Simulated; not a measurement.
# LiSi2Pt2, r2SCAN: a self-consistent calculation at fixed positions

Program: an electronic-structure code (development build), plane waves with its own PAW datasets. The cell is a known structure type with other elements put in, then strained and with its atoms displaced. It was generated, and needn't be a real material.

## Input

Lengths are in Å, energies in eV and positions fractional. Keys for the starting density, mixing and convergence are left out.

```yaml
crystal:
  lattice:
    - [-0.024378, 4.105154, 0.010615]
    - [3.965571, -0.024378, -0.034106]
    - [2.010819, 2.027869, -4.544781]
  atoms:
    - { symbol: Li, position: [0.987185, 0.995258, 0.000855] }
    - { symbol: Si, position: [0.387975, 0.374199, 0.243287] }
    - { symbol: Si, position: [0.637818, 0.624261, 0.752574] }
    - { symbol: Pt, position: [0.75122, 0.235333, 0.490083] }
    - { symbol: Pt, position: [0.234491, 0.728579, 0.512102] }
kpoints:
  mp_grid: { grid: [5, 5, 4], shift: [0.0, 0.0, 0.5] }
magnetization:
  spin_polarized: false
scf:
  occupations: { method: fermi_dirac, width: 0.0549 }
  lower_state_search: "off"
hamiltonian:
  pseudopotentials: { kind: paw }
  xc: r2scan
basis:
  ecutwfc: 500
```

## Result

- Free energy: -26559.4839 eV per cell, -5311.8968 eV per atom (its zero depends on the PAW datasets)
- Energy extrapolated to zero smearing: -26559.4751 eV per cell
- Valence electrons: 47
- k-points at the start of the run: 50
- Spin: not polarised

Electrons near each atom are the smooth valence density's integral over a sphere (radii in Å: Li 1.40, Si 1.40, Pt 1.40). The spheres may overlap, only waves up to 11 Å⁻¹ are summed, and the values aren't ionic charges.

| Atom | Electrons |
|---|---|
| Li 1 | 2.62 |
| Si 2 | 4.28 |
| Si 3 | 4.39 |
| Pt 4 | 17.51 |
| Pt 5 | 17.50 |

Long-wave Fourier components of the smooth valence density, as its integral over the cell times exp(-iG·r), in electrons:

| h k l | d, Å | Re | Im |
|---|---|---|---|
| 0 0 1 | 4.532 | -26.0 | 0.19 |
| 1 0 0 | 3.747 | 0.91 | 0.43 |
| 1 0 1 | 3.732 | -0.08 | 0.35 |
| 0 1 1 | 3.656 | -1.67 | -0.13 |
| 0 1 0 | 3.610 | -0.86 | -0.01 |
| 1 -1 0 | 2.869 | -17.2 | 1.36 |
| 1 1 1 | 2.835 | -16.8 | -3.10 |
| 1 -1 -1 | 2.442 | 18.9 | -0.97 |
| 1 0 -1 | 2.439 | 0.15 | -0.04 |
| 1 0 2 | 2.427 | 0.74 | 0.02 |
| 0 1 2 | 2.424 | 4.18 | 0.23 |
| 1 1 2 | 2.413 | 18.5 | 2.66 |
| 1 -1 1 | 2.407 | 18.6 | -1.20 |
| 1 1 0 | 2.394 | 18.2 | 2.87 |

This state isn't known to be the ground state.
